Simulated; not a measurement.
# YbAg2In, r2SCAN: a self-consistent calculation at fixed positions

Program: an electronic-structure code (development build), plane waves with its own PAW datasets. The cell is a known structure type with other elements put in, then strained and with its atoms displaced. It was generated, and needn't be a real material.

## Input

Lengths are in Å, energies in eV and positions fractional. Keys for the starting density, mixing and convergence are left out.

```yaml
crystal:
  lattice:
    - [0.016967, 3.464393, 3.496918]
    - [3.492601, 0.01333, 3.500556]
    - [3.477033, 3.452462, 0.028898]
  atoms:
    - { symbol: Yb, position: [0.485133, 0.484495, 0.512738] }
    - { symbol: Ag, position: [0.183629, 0.178499, 0.380716] }
    - { symbol: Ag, position: [0.666582, 0.798876, 0.792401] }
    - { symbol: In, position: [0.060791, 0.032564, 0.935728] }
kpoints:
  mp_grid: { grid: [5, 5, 5], shift: [0.0, 0.5, 0.0] }
magnetization:
  spin_polarized: false
scf:
  occupations: { method: gaussian, width: 0.0524 }
  lower_state_search: standard
hamiltonian:
  pseudopotentials: { kind: paw }
  xc: r2scan
basis:
  ecutwfc: 500
```

## Result

- Free energy: -34624.7360 eV per cell, -8656.1840 eV per atom (its zero depends on the PAW datasets)
- Energy extrapolated to zero smearing: -34624.7336 eV per cell
- Valence electrons: 75
- k-points at the start of the run: 63
- Spin: not polarised

Electrons near each atom are the smooth valence density's integral over a sphere (radii in Å: Yb 1.40, Ag 1.40, In 1.40). The spheres may overlap, only waves up to 11 Å⁻¹ are summed, and the values aren't ionic charges.

| Atom | Electrons |
|---|---|
| Yb 1 | 22.14 |
| Ag 2 | 18.39 |
| Ag 3 | 18.27 |
| In 4 | 11.85 |

Long-wave Fourier components of the smooth valence density, as its integral over the cell times exp(-iG·r), in electrons:

| h k l | d, Å | Re | Im |
|---|---|---|---|
| 1 1 1 | 4.030 | -11.0 | -3.82 |
| 0 1 0 | 4.010 | 1.35 | -2.96 |
| 1 0 0 | 4.004 | -11.6 | -5.97 |
| 0 0 1 | 3.986 | -17.3 | 9.42 |
| 1 1 0 | 3.484 | 1.98 | -15.0 |
| 0 1 1 | 3.476 | 1.53 | 14.6 |
| 1 0 1 | 3.452 | 0.08 | 2.35 |
| 1 2 1 | 2.472 | 39.3 | 1.97 |
| 2 1 1 | 2.461 | 38.3 | 9.25 |
| 1 1 2 | 2.450 | 37.9 | -8.94 |
| 1 0 -1 | 2.449 | 29.3 | 15.7 |
| 1 -1 0 | 2.449 | 38.0 | 6.36 |
| 0 1 -1 | 2.443 | 32.7 | 8.69 |
| 2 2 1 | 2.108 | -2.86 | -3.94 |

This state isn't known to be the ground state.
